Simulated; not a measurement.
# K2NaTaF6, PBE with spin-orbit coupling: a self-consistent calculation at fixed positions

Program: an electronic-structure code (development build), plane waves with its own PAW datasets. The cell is a known structure type with other elements put in, then strained and with its atoms displaced. It was generated, and needn't be a real material.

## Input

Lengths are in Å, energies in eV and positions fractional. Keys for the starting density, mixing and convergence are left out.

```yaml
crystal:
  lattice:
    - [-0.308394, 4.061668, 3.946275]
    - [3.954914, -0.144475, 3.782356]
    - [3.916822, 3.859658, -0.106384]
  atoms:
    - { symbol: K, position: [0.246401, 0.246852, 0.251088] }
    - { symbol: K, position: [0.749627, 0.743781, 0.75094] }
    - { symbol: Na, position: [0.498667, 0.491915, 0.510319] }
    - { symbol: Ta, position: [0.994185, 0.002125, 0.010082] }
    - { symbol: F, position: [0.778056, 0.217807, 0.224314] }
    - { symbol: F, position: [0.226267, 0.775891, 0.220653] }
    - { symbol: F, position: [0.226166, 0.788747, 0.764734] }
    - { symbol: F, position: [0.779242, 0.225763, 0.775898] }
    - { symbol: F, position: [0.220156, 0.223024, 0.775544] }
    - { symbol: F, position: [0.7762, 0.771887, 0.217515] }
kpoints:
  mp_grid: { grid: [4, 4, 4], shift: [0.5, 0.5, 0.5] }
magnetization:
  noncollinear: true
  spin_orbit: true
scf:
  occupations: { method: fermi_dirac, width: 0.0139 }
hamiltonian:
  pseudopotentials: { kind: paw_fr }
  xc: pbe
basis:
  ecutwfc: 420
```

## Result

- Free energy: -19369.8405 eV per cell, -1936.9840 eV per atom (its zero depends on the PAW datasets)
- Energy extrapolated to zero smearing: -19369.8366 eV per cell
- Valence electrons: 82
- k-points at the start of the run: 32
- Spin: spinor wavefunctions, with every site's spin moment under 0.01 μB

Electrons near each atom are the smooth valence density's integral over a sphere (radii in Å: K 1.40, Na 1.40, Ta 1.40, F 0.96). The spheres may overlap, only waves up to 11 Å⁻¹ are summed, and the values aren't ionic charges.

| Atom | Electrons |
|---|---|
| K 1 | 7.91 |
| K 2 | 7.91 |
| Na 3 | 8.61 |
| Ta 4 | 14.34 |
| F 5 | 6.91 |
| F 6 | 6.88 |
| F 7 | 6.83 |
| F 8 | 6.88 |
| F 9 | 6.92 |
| F 10 | 6.91 |

Long-wave Fourier components of the smooth valence density, as its integral over the cell times exp(-iG·r), in electrons:

| h k l | d, Å | Re | Im |
|---|---|---|---|
| 1 0 0 | 4.886 | 8.47 | 0.21 |
| 0 1 0 | 4.627 | 8.34 | -0.53 |
| 0 0 1 | 4.579 | 7.76 | 0.07 |
| 1 1 1 | 4.418 | 7.99 | -0.23 |
| 0 1 1 | 4.072 | 16.4 | -0.68 |
| 1 0 1 | 4.022 | 16.4 | 0.02 |
| 1 1 0 | 3.911 | 16.3 | -0.90 |
| 1 -1 0 | 2.990 | 13.8 | -0.13 |
| 1 0 -1 | 2.919 | 13.3 | 1.61 |
| 2 1 1 | 2.818 | 12.7 | -0.01 |
| 0 1 -1 | 2.789 | 12.5 | 1.03 |
| 1 1 2 | 2.748 | 12.1 | -0.40 |
| 1 2 1 | 2.731 | 12.3 | -0.07 |
| 1 -1 -1 | 2.555 | -2.23 | 0.56 |

A later search on this cell and these settings reached a state 21 meV per atom lower, so the state above isn't the ground state.
